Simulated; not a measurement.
# Th2Se6Mn2, PBE: a self-consistent calculation at fixed positions

Program: an electronic-structure code (development build), plane waves with its own PAW datasets. The cell is strained, with displaced atoms. It was generated, and needn't be a real material.

## Input

Lengths are in Å, energies in eV and positions fractional. Keys for the starting density, mixing and convergence are left out.

```yaml
crystal:
  lattice:
    - [4.192856, 0.015091, -0.092919]
    - [2.072473, -6.518402, 0.009457]
    - [0.214138, 0.081184, -9.417292]
  atoms:
    - { symbol: Th, position: [0.747898, 0.510375, 0.73418] }
    - { symbol: Th, position: [0.239424, 0.480426, 0.248858] }
    - { symbol: Se, position: [0.102606, 0.827852, 0.740495] }
    - { symbol: Se, position: [0.916028, 0.176513, 0.243458] }
    - { symbol: Mn, position: [0.976997, 0.01759, 0.002698] }
    - { symbol: Mn, position: [0.009818, 0.991114, 0.496314] }
    - { symbol: Se, position: [0.308894, 0.32614, 0.928905] }
    - { symbol: Se, position: [0.615151, 0.724437, 0.431392] }
    - { symbol: Se, position: [0.646645, 0.695149, 0.062041] }
    - { symbol: Se, position: [0.309742, 0.330423, 0.558745] }
kpoints:
  mp_grid: { grid: [5, 3, 2], shift: [0.5, 0.5, 0.5] }
magnetization:
  spin_polarized: false
scf:
  occupations: { method: fermi_dirac }
  lower_state_search: "off"
hamiltonian:
  pseudopotentials: { kind: paw }
  xc: pbe
basis:
  ecutwfc: 420
```

## Result

- Free energy: -67085.7033 eV per cell, -6708.5703 eV per atom (its zero depends on the PAW datasets)
- Energy extrapolated to zero smearing: -67085.4261 eV per cell
- Valence electrons: 150
- k-points at the start of the run: 15
- Spin: not polarised

Electrons near each atom are the smooth valence density's integral over a sphere (radii in Å: Th 1.40, Se 1.40, Mn 1.40). The spheres may overlap, only waves up to 11 Å⁻¹ are summed, and the values aren't ionic charges.

| Atom | Electrons |
|---|---|
| Th 1 | 8.50 |
| Th 2 | 8.48 |
| Se 3 | 15.08 |
| Se 4 | 15.15 |
| Mn 5 | 13.91 |
| Mn 6 | 13.97 |
| Se 7 | 14.98 |
| Se 8 | 14.98 |
| Se 9 | 14.95 |
| Se 10 | 15.09 |

Long-wave Fourier components of the smooth valence density, as its integral over the cell times exp(-iG·r), in electrons:

| h k l | d, Å | Re | Im |
|---|---|---|---|
| 0 0 1 | 9.409 | -1.44 | -0.70 |
| 0 1 0 | 6.525 | 1.51 | 1.01 |
| 0 1 -1 | 5.405 | 4.54 | -0.95 |
| 0 1 1 | 5.320 | -7.11 | -6.34 |
| 0 0 2 | 4.705 | 21.0 | -1.93 |
| 1 0 0 | 3.997 | 18.7 | -5.41 |
| 1 1 0 | 3.981 | 14.2 | -3.46 |
| 0 1 -2 | 3.847 | 10.2 | -0.02 |
| 0 1 2 | 3.786 | 11.1 | 2.49 |
| 1 0 1 | 3.744 | 20.5 | 5.97 |
| 1 1 1 | 3.717 | -17.5 | -0.12 |
| 1 1 -1 | 3.618 | 16.5 | -0.22 |
| 1 0 -1 | 3.617 | -17.7 | 3.08 |
| 0 2 0 | 3.263 | -15.5 | 7.95 |

This state isn't known to be the ground state.
